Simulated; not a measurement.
# Hg2H4Ca, BLYP: a self-consistent calculation at fixed positions

Program: an electronic-structure code (development build), plane waves with its own PAW datasets. The cell is a known structure type with other elements put in, then strained and with its atoms displaced. It was generated, and needn't be a real material.

## Input

Lengths are in Å, energies in eV and positions fractional. Keys for the starting density, mixing and convergence are left out.

```yaml
crystal:
  lattice:
    - [0.067764, 3.957378, -0.035065]
    - [4.0116, 0.067764, 0.013621]
    - [2.017226, 2.070378, -6.651213]
  atoms:
    - { symbol: Hg, position: [0.369953, 0.340274, 0.276478] }
    - { symbol: Hg, position: [0.630891, 0.708088, 0.689371] }
    - { symbol: H, position: [0.206992, 0.145037, 0.653731] }
    - { symbol: H, position: [0.816111, 0.857179, 0.322488] }
    - { symbol: Ca, position: [0.972583, 0.989014, 0.032104] }
    - { symbol: H, position: [0.551097, 0.00286, 0.998494] }
    - { symbol: H, position: [0.979746, 0.508655, 0.981615] }
kpoints:
  mp_grid: { grid: [5, 5, 3], shift: [0.5, 0.0, 0.5] }
magnetization:
  spin_polarized: false
scf:
  occupations: { method: fermi_dirac }
  lower_state_search: "off"
hamiltonian:
  pseudopotentials: { kind: paw }
  xc: blyp
total_charge: -1
basis:
  ecutwfc: 420
```

## Result

- Free energy: -29557.3566 eV per cell, -4222.4795 eV per atom (its zero depends on the PAW datasets)
- Energy extrapolated to zero smearing: -29557.3306 eV per cell
- Valence electrons: 55
- k-points at the start of the run: 38
- Spin: not polarised

Electrons near each atom are the smooth valence density's integral over a sphere (radii in Å: Hg 1.40, H 0.66, Ca 1.40). The spheres may overlap, only waves up to 11 Å⁻¹ are summed, and the values aren't ionic charges.

| Atom | Electrons |
|---|---|
| Hg 1 | 18.61 |
| Hg 2 | 18.55 |
| H 3 | 0.58 |
| H 4 | 0.66 |
| Ca 5 | 8.87 |
| H 6 | 0.73 |
| H 7 | 0.70 |

Long-wave Fourier components of the smooth valence density, as its integral over the cell times exp(-iG·r), in electrons:

| h k l | d, Å | Re | Im |
|---|---|---|---|
| 0 0 1 | 6.640 | -0.24 | -2.70 |
| 0 1 0 | 3.846 | -4.04 | 2.34 |
| 0 1 1 | 3.831 | -15.5 | 0.06 |
| 1 0 1 | 3.809 | -7.45 | -1.34 |
| 1 0 0 | 3.772 | -12.9 | 1.59 |
| 0 0 2 | 3.320 | -16.0 | -7.25 |
| 0 1 -1 | 2.982 | 27.8 | -4.57 |
| 1 0 2 | 2.976 | 27.4 | 4.13 |
| 0 1 2 | 2.961 | 24.1 | -0.92 |
| 1 0 -1 | 2.924 | 25.4 | 0.11 |
| 1 1 1 | 2.865 | 29.3 | -0.82 |
| 1 -1 0 | 2.769 | 26.9 | 3.83 |
| 1 1 2 | 2.638 | -0.23 | -1.10 |
| 1 1 0 | 2.623 | -5.87 | 2.83 |

This state isn't known to be the ground state.
